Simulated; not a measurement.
# V2Co4O8, a composed functional: a self-consistent calculation at fixed positions

Program: an electronic-structure code (development build), plane waves with its own PAW datasets. The cell is a known structure type with other elements put in, at an estimated volume. It was generated, and needn't be a real material.

## Input

Lengths are in Å, energies in eV and positions fractional. Keys for the starting density, mixing and convergence are left out.

```yaml
crystal:
  lattice:
    - [0.0, 3.86343358, 3.86343358]
    - [3.86343358, 0.0, 3.86343358]
    - [3.86343358, 3.86343358, 0.0]
  atoms:
    - { symbol: V, position: [0.125, 0.125, 0.125] }
    - { symbol: V, position: [0.875, 0.875, 0.875] }
    - { symbol: Co, position: [0.5, 0.5, 0.5] }
    - { symbol: Co, position: [0.0, 0.5, 0.5] }
    - { symbol: Co, position: [0.5, 0.5, 0.0] }
    - { symbol: Co, position: [0.5, 0.0, 0.5] }
    - { symbol: O, position: [0.2634, 0.2634, 0.2634] }
    - { symbol: O, position: [0.2902, 0.7366, 0.7366] }
    - { symbol: O, position: [0.2634, 0.2634, 0.7098] }
    - { symbol: O, position: [0.7366, 0.2902, 0.7366] }
    - { symbol: O, position: [0.7098, 0.2634, 0.2634] }
    - { symbol: O, position: [0.7366, 0.7366, 0.7366] }
    - { symbol: O, position: [0.2634, 0.7098, 0.2634] }
    - { symbol: O, position: [0.7366, 0.7366, 0.2902] }
kpoints:
  mp_grid: { grid: [4, 4, 4], shift: [0.0, 0.0, 0.0] }
magnetization:
  spin_polarized: false
scf:
  occupations: { method: fermi_dirac }
  lower_state_search: "off"
hamiltonian:
  pseudopotentials: { kind: paw }
  xc: { exchange: rpw86, correlation: pbe }
basis:
  ecutwfc: 420
```

## Result

- Free energy: -31058.2963 eV per cell, -2218.4497 eV per atom (its zero depends on the PAW datasets)
- Energy extrapolated to zero smearing: -31058.0748 eV per cell
- Valence electrons: 142
- k-points at the start of the run: 8
- Spin: not polarised

Electrons near each atom are the smooth valence density's integral over a sphere (radii in Å: V 1.40, Co 1.39, O 0.95). The spheres may overlap, only waves up to 11 Å⁻¹ are summed, and the values aren't ionic charges.

| Atom | Electrons |
|---|---|
| V 1 | 13.47 |
| V 2 | 13.47 |
| Co 3 | 19.00 |
| Co 4 | 19.00 |
| Co 5 | 19.00 |
| Co 6 | 19.00 |
| O 7 | 5.92 |
| O 8 | 5.92 |
| O 9 | 5.92 |
| O 10 | 5.92 |
| O 11 | 5.92 |
| O 12 | 5.92 |
| O 13 | 5.92 |
| O 14 | 5.92 |

Long-wave Fourier components of the smooth valence density, as its integral over the cell times exp(-iG·r), in electrons:

| h k l | d, Å | Re | Im |
|---|---|---|---|
| 0 0 1 | 4.461 | -19.8 | 0.00 |
| 0 1 0 | 4.461 | -19.8 | 0.00 |
| 1 0 0 | 4.461 | -19.8 | 0.00 |
| 1 1 1 | 4.461 | 19.8 | 0.00 |
| 0 1 -1 | 2.732 | 16.4 | 0.00 |
| 1 0 -1 | 2.732 | 16.4 | 0.00 |
| 1 1 2 | 2.732 | -16.4 | 0.00 |
| 1 2 1 | 2.732 | -16.4 | 0.00 |
| 1 -1 0 | 2.732 | 16.4 | 0.00 |
| 2 1 1 | 2.732 | -16.4 | 0.00 |
| 1 1 -1 | 2.330 | 30.1 | 0.00 |
| 1 2 0 | 2.330 | -30.1 | 0.00 |
| 2 1 0 | 2.330 | -30.1 | 0.00 |
| 2 2 1 | 2.330 | -30.1 | 0.00 |

This state isn't known to be the ground state.
